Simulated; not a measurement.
# HoMo6Se8, a composed functional: a self-consistent calculation at fixed positions

Program: an electronic-structure code (development build), plane waves with its own PAW datasets. The cell is a crystal's, with a point defect. It was generated, and needn't be a real material.

## Input

Lengths are in Å, energies in eV and positions fractional. Keys for the starting density, mixing and convergence are left out.

```yaml
crystal:
  lattice:
    - [4.77264, 2.785676, 4.014241]
    - [-4.750756, 2.7166, 4.035915]
    - [-0.048879, -5.590531, 4.086438]
  atoms:
    - { symbol: Ho, position: [0.018047, 0.996894, 0.023308] }
    - { symbol: Mo, position: [0.409651, 0.216634, 0.55543] }
    - { symbol: Mo, position: [0.554213, 0.413639, 0.213474] }
    - { symbol: Mo, position: [0.226728, 0.555731, 0.409367] }
    - { symbol: Mo, position: [0.594721, 0.770595, 0.438332] }
    - { symbol: Se, position: [0.441805, 0.588664, 0.781538] }
    - { symbol: Mo, position: [0.758954, 0.423231, 0.568245] }
    - { symbol: Se, position: [0.121856, 0.34227, 0.754447] }
    - { symbol: Se, position: [0.737957, 0.142629, 0.383869] }
    - { symbol: Se, position: [0.366547, 0.755183, 0.125019] }
    - { symbol: Se, position: [0.86627, 0.633235, 0.251881] }
    - { symbol: Mo, position: [0.224388, 0.885629, 0.633738] }
    - { symbol: Se, position: [0.623713, 0.264084, 0.88537] }
    - { symbol: Se, position: [0.229575, 0.232048, 0.233557] }
    - { symbol: Se, position: [0.752101, 0.764286, 0.754499] }
kpoints:
  mp_grid: { grid: [3, 3, 3], shift: [0.0, 0.5, 0.5] }
magnetization:
  spin_polarized: false
scf:
  occupations: { method: fermi_dirac }
  lower_state_search: standard
hamiltonian:
  pseudopotentials: { kind: paw }
  xc: { exchange: r2scan, correlation: pbe }
basis:
  ecutwfc: 500
```

## Result

- Free energy: -84951.0848 eV per cell, -5663.4057 eV per atom (its zero depends on the PAW datasets)
- Energy extrapolated to zero smearing: -84950.7722 eV per cell
- Valence electrons: 233
- k-points at the start of the run: 14
- Spin: not polarised

Electrons near each atom are the smooth valence density's integral over a sphere (radii in Å: Ho 1.40, Mo 1.40, Se 1.40). The spheres may overlap, only waves up to 11 Å⁻¹ are summed, and the values aren't ionic charges.

| Atom | Electrons |
|---|---|
| Ho 1 | 18.85 |
| Mo 2 | 12.76 |
| Mo 3 | 12.76 |
| Mo 4 | 12.60 |
| Mo 5 | 12.68 |
| Se 6 | 15.15 |
| Mo 7 | 12.74 |
| Se 8 | 15.12 |
| Se 9 | 15.44 |
| Se 10 | 15.20 |
| Se 11 | 15.29 |
| Mo 12 | 12.46 |
| Se 13 | 15.24 |
| Se 14 | 15.33 |
| Se 15 | 15.22 |

Long-wave Fourier components of the smooth valence density, as its integral over the cell times exp(-iG·r), in electrons:

| h k l | d, Å | Re | Im |
|---|---|---|---|
| 0 0 1 | 6.921 | -15.8 | -3.66 |
| 1 0 0 | 6.828 | -21.7 | -0.11 |
| 0 1 0 | 6.794 | -19.7 | -4.28 |
| 0 1 1 | 4.929 | 14.4 | 0.89 |
| 1 0 1 | 4.890 | 11.6 | -11.2 |
| 1 1 0 | 4.873 | 17.7 | -4.91 |
| 1 0 -1 | 4.832 | 15.5 | -3.33 |
| 0 1 -1 | 4.772 | 14.2 | 5.10 |
| 1 -1 0 | 4.761 | 24.8 | -2.40 |
| 1 1 1 | 4.045 | 32.2 | -3.46 |
| 1 -1 -1 | 3.949 | 25.1 | -6.32 |
| 1 1 -1 | 3.926 | 22.0 | -4.26 |
| 1 -1 1 | 3.897 | 13.6 | 2.86 |
| 0 0 2 | 3.460 | -27.2 | 0.53 |

This state isn't known to be the ground state.
